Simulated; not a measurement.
# NiCd2P2S8, r2SCAN: a self-consistent calculation at fixed positions

Program: an electronic-structure code (development build), plane waves with its own PAW datasets. The cell is a known structure type with other elements put in, at an estimated volume. It was generated, and needn't be a real material.

## Input

Lengths are in Å, energies in eV and positions fractional. Keys for the starting density, mixing and convergence are left out.

```yaml
crystal:
  lattice:
    - [5.744063, 0.0, 0.0]
    - [2.293052, 6.2742, 0.0]
    - [0.515065, 2.134971, 7.741233]
  atoms:
    - { symbol: Ni, position: [0.0, 0.0, 0.0] }
    - { symbol: Cd, position: [0.2932, 0.28014, 0.31066] }
    - { symbol: Cd, position: [0.7068, 0.71986, 0.68934] }
    - { symbol: P, position: [0.37203, 0.3199, 0.78682] }
    - { symbol: P, position: [0.62797, 0.6801, 0.21318] }
    - { symbol: S, position: [0.798, 0.3928, 0.3243] }
    - { symbol: S, position: [0.202, 0.6072, 0.6757] }
    - { symbol: S, position: [0.311, 0.6921, 0.1636] }
    - { symbol: S, position: [0.689, 0.3079, 0.8364] }
    - { symbol: S, position: [0.2297, 0.2256, 0.9932] }
    - { symbol: S, position: [0.7703, 0.7744, 0.0068] }
    - { symbol: S, position: [0.3801, 0.1346, 0.6523] }
    - { symbol: S, position: [0.6199, 0.8654, 0.3477] }
kpoints:
  mp_grid: { grid: [4, 3, 3], shift: [0.5, 0.5, 0.5] }
magnetization:
  spin_polarized: false
scf:
  occupations: { method: gaussian, width: 0.0465 }
  lower_state_search: "off"
hamiltonian:
  pseudopotentials: { kind: paw }
  xc: r2scan
basis:
  ecutwfc: 500
```

## Result

- Free energy: -31146.4969 eV per cell, -2395.8844 eV per atom (its zero depends on the PAW datasets)
- Energy extrapolated to zero smearing: -31146.4969 eV per cell
- Valence electrons: 116
- k-points at the start of the run: 18
- Spin: not polarised

Electrons near each atom are the smooth valence density's integral over a sphere (radii in Å: Ni 1.38, Cd 1.40, P 1.39, S 1.32). The spheres may overlap, only waves up to 11 Å⁻¹ are summed, and the values aren't ionic charges.

| Atom | Electrons |
|---|---|
| Ni 1 | 17.53 |
| Cd 2 | 18.53 |
| Cd 3 | 18.53 |
| P 4 | 7.12 |
| P 5 | 7.12 |
| S 6 | 5.74 |
| S 7 | 5.74 |
| S 8 | 5.74 |
| S 9 | 5.74 |
| S 10 | 5.78 |
| S 11 | 5.78 |
| S 12 | 5.76 |
| S 13 | 5.76 |

Long-wave Fourier components of the smooth valence density, as its integral over the cell times exp(-iG·r), in electrons:

| h k l | d, Å | Re | Im |
|---|---|---|---|
| 0 0 1 | 7.741 | 10.4 | 0.00 |
| 0 1 0 | 6.048 | 3.43 | 0.00 |
| 0 1 1 | 5.533 | 0.63 | 0.00 |
| 1 0 0 | 5.392 | -4.22 | 0.00 |
| 1 1 0 | 4.943 | -21.8 | 0.00 |
| 1 1 1 | 4.574 | 26.1 | 0.00 |
| 1 0 -1 | 4.493 | 39.1 | 0.00 |
| 1 0 1 | 4.359 | 0.36 | 0.00 |
| 0 1 -1 | 4.249 | 33.5 | 0.00 |
| 0 0 2 | 3.871 | -14.8 | 0.00 |
| 1 1 -1 | 3.851 | 23.1 | 0.00 |
| 0 1 2 | 3.743 | 52.0 | 0.00 |
| 1 -1 0 | 3.481 | 44.1 | 0.00 |
| 1 -1 -1 | 3.404 | 5.87 | 0.00 |

This state isn't known to be the ground state.
